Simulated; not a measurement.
# LiKSe2, r2SCANh: a self-consistent calculation at fixed positions

Program: an electronic-structure code (development build), plane waves with its own PAW datasets. The cell is a known structure type with other elements put in, at an estimated volume. It was generated, and needn't be a real material.

## Input

Lengths are in Å, energies in eV and positions fractional. Keys for the starting density, mixing and convergence are left out.

```yaml
crystal:
  lattice:
    - [4.014725, 0.0, 0.0]
    - [-2.007363, 3.476855, 0.0]
    - [-2.007363, 1.158952, 7.125748]
  atoms:
    - { symbol: Li, position: [0.5, 0.5, 0.5] }
    - { symbol: K, position: [0.0, 0.0, 0.0] }
    - { symbol: Se, position: [0.23536, 0.76464, 0.70608] }
    - { symbol: Se, position: [0.76464, 0.23536, 0.29392] }
kpoints:
  mp_grid: { grid: [3, 3, 2], shift: [0, 0, 0] }
magnetization:
  spin_polarized: false
scf:
  occupations: { method: gaussian, width: 0.176 }
hamiltonian:
  pseudopotentials: { kind: paw }
  xc: r2scanh
basis:
  ecutwfc: 500
```

## Result

The hybrid ran on the mesh above. Its free energy and density were then corrected to a 5×5×3 mesh, by adding the change that an r2SCAN run showed between the two meshes.

- Free energy: -12705.2242 eV per cell, -3176.3061 eV per atom (its zero depends on the PAW datasets)
- Valence electrons: 44
- k-points at the start of the run: 8
- Spin: not polarised

Electrons near each atom are the smooth valence density's integral over a sphere (radii in Å: Li 1.40, K 1.40, Se 1.40). The spheres may overlap, only waves up to 11 Å⁻¹ are summed, and the values aren't ionic charges.

| Atom | Electrons |
|---|---|
| Li 1 | 2.60 |
| K 2 | 7.93 |
| Se 3 | 14.80 |
| Se 4 | 14.80 |

Long-wave Fourier components of the smooth valence density, as its integral over the cell times exp(-iG·r), in electrons:

| h k l | d, Å | Re | Im |
|---|---|---|---|
| 0 0 1 | 7.126 | -2.87 | 0.00 |
| 0 0 2 | 3.563 | -12.6 | 0.00 |
| 0 1 0 | 3.432 | 5.86 | 0.00 |
| 1 -1 -1 | 3.432 | 5.86 | 0.00 |
| 1 0 0 | 3.432 | 5.86 | 0.00 |
| 0 1 1 | 3.306 | -15.3 | 0.00 |
| 1 -1 0 | 3.306 | -15.3 | 0.00 |
| 1 0 -1 | 3.306 | -15.3 | 0.00 |
| 0 1 -1 | 2.914 | 26.6 | 0.00 |
| 1 -1 -2 | 2.914 | 26.6 | 0.00 |
| 1 0 1 | 2.914 | 26.6 | 0.00 |
| 0 1 2 | 2.697 | 11.7 | 0.00 |
| 1 0 -2 | 2.697 | 11.7 | 0.00 |
| 1 -1 1 | 2.697 | 11.7 | 0.00 |

This state isn't known to be the ground state.
